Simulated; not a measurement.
# YbIn5Co, PBE: a self-consistent calculation at fixed positions

Program: an electronic-structure code (development build), plane waves with its own PAW datasets. The cell is strained, with displaced atoms. It was generated, and needn't be a real material.

## Input

Lengths are in Å, energies in eV and positions fractional. Keys for the starting density, mixing and convergence are left out.

```yaml
crystal:
  lattice:
    - [4.346458, 0.010913, 0.058439]
    - [0.010913, 4.433747, 0.04298]
    - [0.095278, 0.070074, 7.211968]
  atoms:
    - { symbol: Yb, position: [0.996737, 0.017523, 0.996678] }
    - { symbol: In, position: [0.468848, 0.456141, 0.020135] }
    - { symbol: In, position: [0.490715, 0.009158, 0.335186] }
    - { symbol: In, position: [0.994055, 0.490457, 0.32608] }
    - { symbol: In, position: [0.48303, 0.019405, 0.679153] }
    - { symbol: In, position: [0.024104, 0.513123, 0.687479] }
    - { symbol: Co, position: [0.990531, 0.966764, 0.479611] }
kpoints:
  mp_grid: { grid: [4, 4, 3], shift: [0.0, 0.0, 0.0] }
magnetization:
  spin_polarized: true
scf:
  occupations: { method: fermi_dirac }
hamiltonian:
  pseudopotentials: { kind: paw }
  xc: pbe
basis:
  ecutwfc: 420
```

## Result

- Free energy: -46909.7110 eV per cell, -6701.3873 eV per atom (its zero depends on the PAW datasets)
- Energy extrapolated to zero smearing: -46909.6492 eV per cell
- Valence electrons: 106
- k-points at the start of the run: 26
- Spin: collinear, with every site's spin moment under 0.01 μB

Electrons near each atom are the smooth valence density's integral over a sphere (radii in Å: Yb 1.40, In 1.40, Co 1.39). The spheres may overlap, only waves up to 11 Å⁻¹ are summed, and the values aren't ionic charges.

| Atom | Electrons |
|---|---|
| Yb 1 | 22.19 |
| In 2 | 11.61 |
| In 3 | 11.86 |
| In 4 | 11.78 |
| In 5 | 11.76 |
| In 6 | 11.70 |
| Co 7 | 17.22 |

Long-wave Fourier components of the smooth valence density, as its integral over the cell times exp(-iG·r), in electrons:

| h k l | d, Å | Re | Im |
|---|---|---|---|
| 0 0 1 | 7.209 | -2.99 | -2.15 |
| 0 1 0 | 4.433 | 24.6 | -3.33 |
| 1 0 0 | 4.345 | 24.7 | -3.34 |
| 0 1 1 | 3.809 | -5.28 | -7.00 |
| 1 0 1 | 3.766 | -1.49 | -1.59 |
| 0 1 -1 | 3.744 | -4.22 | -6.42 |
| 1 0 -1 | 3.679 | -5.10 | -0.72 |
| 0 0 2 | 3.604 | 19.1 | 3.93 |
| 1 1 0 | 3.110 | 5.08 | 6.61 |
| 1 -1 0 | 3.096 | 6.20 | -2.32 |
| 1 1 1 | 2.890 | 22.0 | -4.26 |
| 1 -1 1 | 2.850 | 23.6 | 1.64 |
| 1 -1 -1 | 2.839 | 23.3 | 6.75 |
| 0 1 2 | 2.824 | 21.3 | 4.84 |

This state isn't known to be the ground state.
